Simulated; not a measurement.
# RuHf, r2SCAN: a self-consistent calculation at fixed positions

Program: an electronic-structure code (development build), plane waves with its own PAW datasets. The cell is strained, with displaced atoms. It was generated, and needn't be a real material.

## Input

Lengths are in Å, energies in eV and positions fractional. Keys for the starting density, mixing and convergence are left out.

```yaml
crystal:
  lattice:
    - [3.244371, 0.029669, 0.04284]
    - [0.029669, 3.170401, -0.03121]
    - [0.04284, -0.03121, 3.320641]
  atoms:
    - { symbol: Ru, position: [0.564481, 0.478757, 0.42312] }
    - { symbol: Hf, position: [0.998902, 0.018906, 0.93052] }
kpoints:
  mp_grid: { grid: [6, 6, 5], shift: [0.5, 0.5, 0.0] }
magnetization:
  spin_polarized: false
scf:
  occupations: { method: fermi_dirac }
  lower_state_search: "off"
hamiltonian:
  pseudopotentials: { kind: paw }
  xc: r2scan
basis:
  ecutwfc: 500
```

## Result

- Free energy: -21625.2945 eV per cell, -10812.6473 eV per atom (its zero depends on the PAW datasets)
- Energy extrapolated to zero smearing: -21625.2910 eV per cell
- Valence electrons: 42
- k-points at the start of the run: 90
- Spin: not polarised

Electrons near each atom are the smooth valence density's integral over a sphere (radii in Å: Ru 1.40, Hf 1.40). The spheres may overlap, only waves up to 11 Å⁻¹ are summed, and the values aren't ionic charges.

| Atom | Electrons |
|---|---|
| Ru 1 | 15.34 |
| Hf 2 | 24.15 |

Long-wave Fourier components of the smooth valence density, as its integral over the cell times exp(-iG·r), in electrons:

| h k l | d, Å | Re | Im |
|---|---|---|---|
| 0 0 1 | 3.319 | 7.39 | 2.89 |
| 1 0 0 | 3.243 | 8.74 | 4.26 |
| 0 1 0 | 3.170 | 7.81 | -3.52 |
| 1 0 1 | 2.351 | 20.3 | 6.72 |
| 0 1 -1 | 2.315 | 18.8 | -9.91 |
| 1 0 -1 | 2.290 | 17.2 | -11.3 |
| 1 1 0 | 2.288 | 20.7 | -3.47 |
| 0 1 1 | 2.270 | 18.9 | 8.37 |
| 1 -1 0 | 2.246 | 19.5 | -1.82 |
| 1 -1 1 | 1.888 | 4.48 | 6.32 |
| 1 1 1 | 1.888 | 5.73 | 2.53 |
| 1 1 -1 | 1.880 | 5.91 | -2.39 |
| 1 -1 -1 | 1.833 | 7.84 | 0.77 |
| 0 0 2 | 1.660 | 8.26 | 10.4 |

This state isn't known to be the ground state.
